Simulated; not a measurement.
# Bi4Pr2Au2, r2SCAN +U: a self-consistent calculation at fixed positions

Program: an electronic-structure code (development build), plane waves with its own PAW datasets. The cell matches entry 1561801 of the Crystallography Open Database, at 0.972 times its volume per atom.

## Input

Lengths are in Å, energies in eV and positions fractional. Keys for the starting density, mixing and convergence are left out.

```yaml
crystal:
  lattice:
    - [4.577446, 0.0, 0.0]
    - [0.0, 4.577446, 0.0]
    - [0.0, 0.0, 9.77029]
  atoms:
    - { symbol: Bi, position: [0.25, 0.25, 0.81824] }
    - { symbol: Bi, position: [0.75, 0.75, 0.18176] }
    - { symbol: Pr, position: [0.75, 0.75, 0.7625] }
    - { symbol: Pr, position: [0.25, 0.25, 0.2375] }
    - { symbol: Bi, position: [0.75, 0.25, 0.5] }
    - { symbol: Bi, position: [0.25, 0.75, 0.5] }
    - { symbol: Au, position: [0.75, 0.25, 0.0] }
    - { symbol: Au, position: [0.25, 0.75, 0.0] }
kpoints:
  mp_grid: { grid: [4, 4, 2], shift: [0.0, 0.0, 0.0] }
magnetization:
  spin_polarized: false
scf:
  occupations: { method: fermi_dirac, width: 0.1053 }
hamiltonian:
  pseudopotentials: { kind: paw }
  xc: r2scan
  hubbard:
    projectors: atomic
    sites: [{ species: Pr, l: f, u: 4.72, j: 0.69 }]
basis:
  ecutwfc: 500
```

## Result

- Free energy: -89867.8312 eV per cell, -11233.4789 eV per atom (its zero depends on the PAW datasets)
- Energy extrapolated to zero smearing: -89867.7759 eV per cell
- Valence electrons: 124
- k-points at the start of the run: 20 (the crystal's symmetry wasn't imposed)
- Spin: not polarised

Electrons near each atom are the smooth valence density's integral over a sphere (radii in Å: Bi 1.40, Pr 1.40, Au 1.40). The spheres may overlap, only waves up to 11 Å⁻¹ are summed, and the values aren't ionic charges.

| Atom | Electrons |
|---|---|
| Bi 1 | 13.00 |
| Bi 2 | 13.00 |
| Pr 3 | 10.38 |
| Pr 4 | 10.38 |
| Bi 5 | 12.92 |
| Bi 6 | 12.92 |
| Au 7 | 17.96 |
| Au 8 | 17.96 |

Eigenvalues of the Hubbard occupation matrices (for one spin):

- Pr 3 4f: 0.01 0.01 0.01 0.01 0.03 0.04 0.98
- Pr 4 4f: 0.01 0.01 0.01 0.01 0.03 0.04 0.98

Long-wave Fourier components of the smooth valence density, as its integral over the cell times exp(-iG·r), in electrons:

| h k l | d, Å | Re | Im |
|---|---|---|---|
| 0 0 1 | 9.770 | 21.7 | 0.00 |
| 0 0 2 | 4.885 | 21.5 | 0.00 |
| 0 1 1 | 4.145 | 3.12 | 0.00 |
| 0 1 -1 | 4.145 | -3.12 | 0.00 |
| 1 0 1 | 4.145 | 3.11 | 0.00 |
| 1 0 -1 | 4.145 | -3.11 | 0.00 |
| 0 1 2 | 3.340 | 11.3 | 0.00 |
| 0 1 -2 | 3.340 | -11.3 | 0.00 |
| 1 0 2 | 3.340 | 11.3 | 0.00 |
| 1 0 -2 | 3.340 | -11.3 | 0.00 |
| 0 0 3 | 3.257 | -11.5 | 0.00 |
| 1 1 0 | 3.237 | 12.9 | 0.00 |
| 1 -1 0 | 3.237 | -12.9 | 0.00 |
| 1 1 1 | 3.072 | 0.12 | 0.00 |

This state isn't known to be the ground state.
